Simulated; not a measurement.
# F2O2KAm, r2SCAN: a self-consistent calculation at fixed positions

Program: an electronic-structure code (development build), plane waves with its own PAW datasets. The cell matches entry 4124620 of the Crystallography Open Database, at 1.034 times its volume per atom.

## Input

Lengths are in Å, energies in eV and positions fractional. Keys for the starting density, mixing and convergence are left out.

```yaml
crystal:
  lattice:
    - [1.327064, -4.054152, 0.0]
    - [0.0, 2.244271, -3.627741]
    - [5.52916, 4.054152, 0.0]
  atoms:
    - { symbol: F, position: [0.356, 0.644, 0.068] }
    - { symbol: F, position: [0.644, 0.356, 0.932] }
    - { symbol: O, position: [0.102, 0.898, 0.306] }
    - { symbol: O, position: [0.898, 0.102, 0.694] }
    - { symbol: K, position: [0.5, 0.5, 0.5] }
    - { symbol: Am, position: [0.0, 0.0, 0.0] }
kpoints:
  mp_grid: { grid: [5, 5, 3], shift: [0.5, 0.5, 0.5] }
magnetization:
  spin_polarized: false
scf:
  occupations: { method: gaussian, width: 0.0561 }
  lower_state_search: standard
hamiltonian:
  pseudopotentials: { kind: paw }
  xc: r2scan
basis:
  ecutwfc: 500
```

## Result

- Free energy: -19923.7965 eV per cell, -3320.6327 eV per atom (its zero depends on the PAW datasets)
- Energy extrapolated to zero smearing: -19923.7965 eV per cell
- Valence electrons: 52
- k-points at the start of the run: 24
- Spin: not polarised

Electrons near each atom are the smooth valence density's integral over a sphere (radii in Å: F 0.96, O 0.95, K 1.40, Am 1.40). The spheres may overlap, only waves up to 11 Å⁻¹ are summed, and the values aren't ionic charges.

| Atom | Electrons |
|---|---|
| F 1 | 6.73 |
| F 2 | 6.73 |
| O 3 | 5.63 |
| O 4 | 5.63 |
| K 5 | 7.85 |
| Am 6 | 14.62 |

Long-wave Fourier components of the smooth valence density, as the integral over the cell of the density times exp(-iG·r), in electrons:

| h k l | d, Å | Re | Im |
|---|---|---|---|
| 0 0 1 | 6.399 | 14.6 | 0.00 |
| 0 1 0 | 3.628 | 4.86 | 0.00 |
| 1 0 0 | 3.628 | 4.86 | 0.00 |
| 1 -1 -1 | 3.628 | 4.86 | 0.00 |
| 0 1 1 | 3.448 | 15.5 | 0.00 |
| 1 0 -1 | 3.448 | 15.5 | 0.00 |
| 1 -1 0 | 3.448 | 15.5 | 0.00 |
| 0 0 2 | 3.199 | 14.6 | 0.00 |
| 0 1 -1 | 2.927 | -3.87 | 0.00 |
| 1 0 1 | 2.927 | -3.87 | 0.00 |
| 1 -1 -2 | 2.927 | -3.87 | 0.00 |
| 0 1 2 | 2.662 | -3.43 | 0.00 |
| 1 0 -2 | 2.662 | -3.43 | 0.00 |
| 1 -1 1 | 2.662 | -3.40 | 0.00 |

This state isn't known to be the ground state.
